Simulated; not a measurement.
# Ir4C2, r2SCAN: a self-consistent calculation at fixed positions

Program: an electronic-structure code (development build), plane waves with its own PAW datasets. The cell is a crystal's, with a point defect. It was generated, and needn't be a real material.

## Input

Lengths are in Å, energies in eV and positions fractional. Keys for the starting density, mixing and convergence are left out.

```yaml
crystal:
  lattice:
    - [3.327377, 0.001871, 0.080506]
    - [-1.662068, 2.874446, -0.098107]
    - [-1.461783, 0.790431, 8.26587]
  atoms:
    - { symbol: Ir, position: [0.143883, 0.850965, 0.401737] }
    - { symbol: Ir, position: [0.860223, 0.13994, 0.602866] }
    - { symbol: C, position: [0.728995, 0.226347, 0.342194] }
    - { symbol: Ir, position: [0.300294, 0.71176, 0.883136] }
    - { symbol: Ir, position: [0.657007, 0.268899, 0.121338] }
    - { symbol: C, position: [0.966823, 0.950503, 0.992468] }
kpoints:
  mp_grid: { grid: [6, 6, 2], shift: [0.0, 0.5, 0.5] }
magnetization:
  spin_polarized: false
scf:
  occupations: { method: fermi_dirac }
  lower_state_search: "off"
hamiltonian:
  pseudopotentials: { kind: paw }
  xc: r2scan
basis:
  ecutwfc: 500
```

## Result

- Free energy: -48291.7879 eV per cell, -8048.6313 eV per atom (its zero depends on the PAW datasets)
- Energy extrapolated to zero smearing: -48291.7161 eV per cell
- Valence electrons: 76
- k-points at the start of the run: 36
- Spin: not polarised

Electrons near each atom are the smooth valence density's integral over a sphere (radii in Å: Ir 1.40, C 1.06). The spheres may overlap, only waves up to 11 Å⁻¹ are summed, and the values aren't ionic charges.

| Atom | Electrons |
|---|---|
| Ir 1 | 16.80 |
| Ir 2 | 15.98 |
| C 3 | 4.64 |
| Ir 4 | 16.18 |
| Ir 5 | 16.48 |
| C 6 | 3.95 |

Long-wave Fourier components of the smooth valence density, as its integral over the cell times exp(-iG·r), in electrons:

| h k l | d, Å | Re | Im |
|---|---|---|---|
| 0 0 1 | 8.313 | -0.71 | -2.83 |
| 0 0 2 | 4.157 | 11.3 | 2.61 |
| 1 0 0 | 2.869 | 5.53 | 1.30 |
| 0 1 0 | 2.868 | 10.7 | -1.35 |
| 1 -1 0 | 2.840 | -19.5 | -1.13 |
| 1 -1 -1 | 2.836 | 13.9 | -2.81 |
| 1 0 -1 | 2.794 | -17.5 | -3.58 |
| 0 1 1 | 2.776 | -15.2 | 0.94 |
| 0 0 3 | 2.771 | -1.49 | 0.30 |
| 0 1 -1 | 2.651 | -3.92 | 1.81 |
| 1 0 1 | 2.637 | -7.96 | 0.72 |
| 1 -1 1 | 2.560 | -20.1 | 0.89 |
| 1 -1 -2 | 2.551 | -5.19 | 2.57 |
| 1 0 -2 | 2.471 | -19.9 | -2.90 |

This state isn't known to be the ground state.
